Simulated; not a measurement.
# LaCo2B2O, HSE06: a self-consistent calculation at fixed positions

Program: an electronic-structure code (development build), plane waves with its own PAW datasets. The cell is a crystal's, with a point defect. It was generated, and needn't be a real material.

## Input

Lengths are in Å, energies in eV and positions fractional. Keys for the starting density, mixing and convergence are left out.

```yaml
crystal:
  lattice:
    - [-0.032993, 3.682107, -0.010889]
    - [3.674264, -0.032993, 0.018361]
    - [1.7947, 1.839938, -5.146329]
  atoms:
    - { symbol: La, position: [0.994523, 0.024013, 0.999164] }
    - { symbol: Co, position: [0.771433, 0.272356, 0.484742] }
    - { symbol: Co, position: [0.252506, 0.715892, 0.497346] }
    - { symbol: B, position: [0.362843, 0.329852, 0.25205] }
    - { symbol: B, position: [0.622202, 0.686785, 0.728952] }
    - { symbol: O, position: [0.35381, 0.187087, 0.459758] }
kpoints:
  mp_grid: { grid: [3, 3, 2], shift: [0, 0, 0] }
magnetization:
  spin_polarized: false
scf:
  occupations: { method: fermi_dirac }
hamiltonian:
  pseudopotentials: { kind: paw }
  xc: hse06
basis:
  ecutwfc: 420
```

## Result

The hybrid ran on the mesh above. Its free energy and density were then corrected to a 5×5×4 mesh, by adding the change that a PBE run showed between the two meshes.

- Free energy: -17376.1069 eV per cell, -2896.0178 eV per atom (its zero depends on the PAW datasets)
- Valence electrons: 57
- k-points at the start of the run: 10
- Spin: not polarised

Electrons near each atom are the smooth valence density's integral over a sphere (radii in Å: La 1.40, Co 1.39, B 1.15, O 0.95). The spheres may overlap, only waves up to 11 Å⁻¹ are summed, and the values aren't ionic charges.

| Atom | Electrons |
|---|---|
| La 1 | 8.32 |
| Co 2 | 18.14 |
| Co 3 | 17.88 |
| B 4 | 4.94 |
| B 5 | 2.62 |
| O 6 | 6.48 |

Long-wave Fourier components of the smooth valence density, as its integral over the cell times exp(-iG·r), in electrons:

| h k l | d, Å | Re | Im |
|---|---|---|---|
| 0 0 1 | 5.150 | -28.3 | -2.97 |
| 1 0 1 | 3.473 | 3.98 | 4.10 |
| 0 1 0 | 3.471 | 0.53 | -5.04 |
| 1 0 0 | 3.460 | 1.48 | -3.68 |
| 0 1 1 | 3.449 | 2.90 | 3.20 |
| 1 -1 0 | 2.624 | -16.3 | -0.12 |
| 1 1 1 | 2.578 | -14.2 | -0.60 |
| 0 0 2 | 2.575 | 27.1 | 4.22 |
| 0 1 -1 | 2.521 | 8.95 | 2.90 |
| 1 0 2 | 2.518 | 3.14 | -3.22 |
| 1 0 -1 | 2.504 | 5.00 | 2.57 |
| 0 1 2 | 2.496 | 4.55 | -2.87 |
| 1 -1 1 | 2.349 | 20.7 | 1.68 |
| 1 -1 -1 | 2.328 | 23.0 | 0.45 |

This state isn't known to be the ground state.
